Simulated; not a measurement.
# RbS, r2SCAN: a self-consistent calculation at fixed positions

Program: an electronic-structure code (development build), plane waves with its own PAW datasets. The system is an isolated atom, molecule or cluster in a periodic box.

## Input

Lengths are in Å, energies in eV and positions fractional. Keys for the starting density, mixing and convergence are left out.

```yaml
crystal:
  lattice:
    - [12.882611, 0.0, 0.0]
    - [0.0, 12.270814, 0.0]
    - [0.0, 0.0, 10.974117]
  atoms:
    - { symbol: Rb, position: [0.388729, 0.867739, 0.382967] }
    - { symbol: S, position: [0.567919, 0.148932, 0.328005] }
kpoints:
  mp_grid: { grid: [1, 1, 1], shift: [0.0, 0.0, 0.0] }
magnetization:
  spin_polarized: false
scf:
  occupations: { method: methfessel_paxton, width: 0.1175 }
  lower_state_search: "off"
hamiltonian:
  pseudopotentials: { kind: paw }
  xc: r2scan
basis:
  ecutwfc: 500
```

## Result

- Free energy: -4181.5486 eV per cell, -2090.7743 eV per atom (its zero depends on the PAW datasets)
- Energy extrapolated to zero smearing: -4181.5378 eV per cell
- Valence electrons: 15
- k-points at the start of the run: 1
- Spin: not polarised

Electrons near each atom are the smooth valence density's integral over a sphere (radii in Å: Rb 1.40, S 1.32). The spheres may overlap, only waves up to 11 Å⁻¹ are summed, and the values aren't ionic charges.

| Atom | Electrons |
|---|---|
| Rb 1 | 7.42 |
| S 2 | 4.92 |

Long-wave Fourier components of the smooth valence density, as its integral over the cell times exp(-iG·r), in electrons:

| h k l | d, Å | Re | Im |
|---|---|---|---|
| 1 0 0 | 12.883 | -11.9 | -2.41 |
| 0 1 0 | 12.271 | 9.14 | 0.63 |
| 0 0 1 | 10.974 | -8.72 | -10.8 |
| 1 1 0 | 8.885 | -1.69 | -1.63 |
| 1 -1 0 | 8.885 | -12.8 | -1.95 |
| 1 0 1 | 8.354 | 5.73 | 11.0 |
| 1 0 -1 | 8.354 | 7.88 | -6.22 |
| 0 1 1 | 8.180 | -5.90 | -8.33 |
| 0 1 -1 | 8.180 | -4.90 | 4.67 |
| 1 1 1 | 6.905 | 0.81 | 4.03 |
| 1 1 -1 | 6.905 | 0.84 | 1.43 |
| 1 -1 1 | 6.905 | 5.82 | 9.67 |
| 1 -1 -1 | 6.905 | 9.34 | -8.50 |
| 2 0 0 | 6.441 | 4.82 | 2.89 |

This state isn't known to be the ground state.
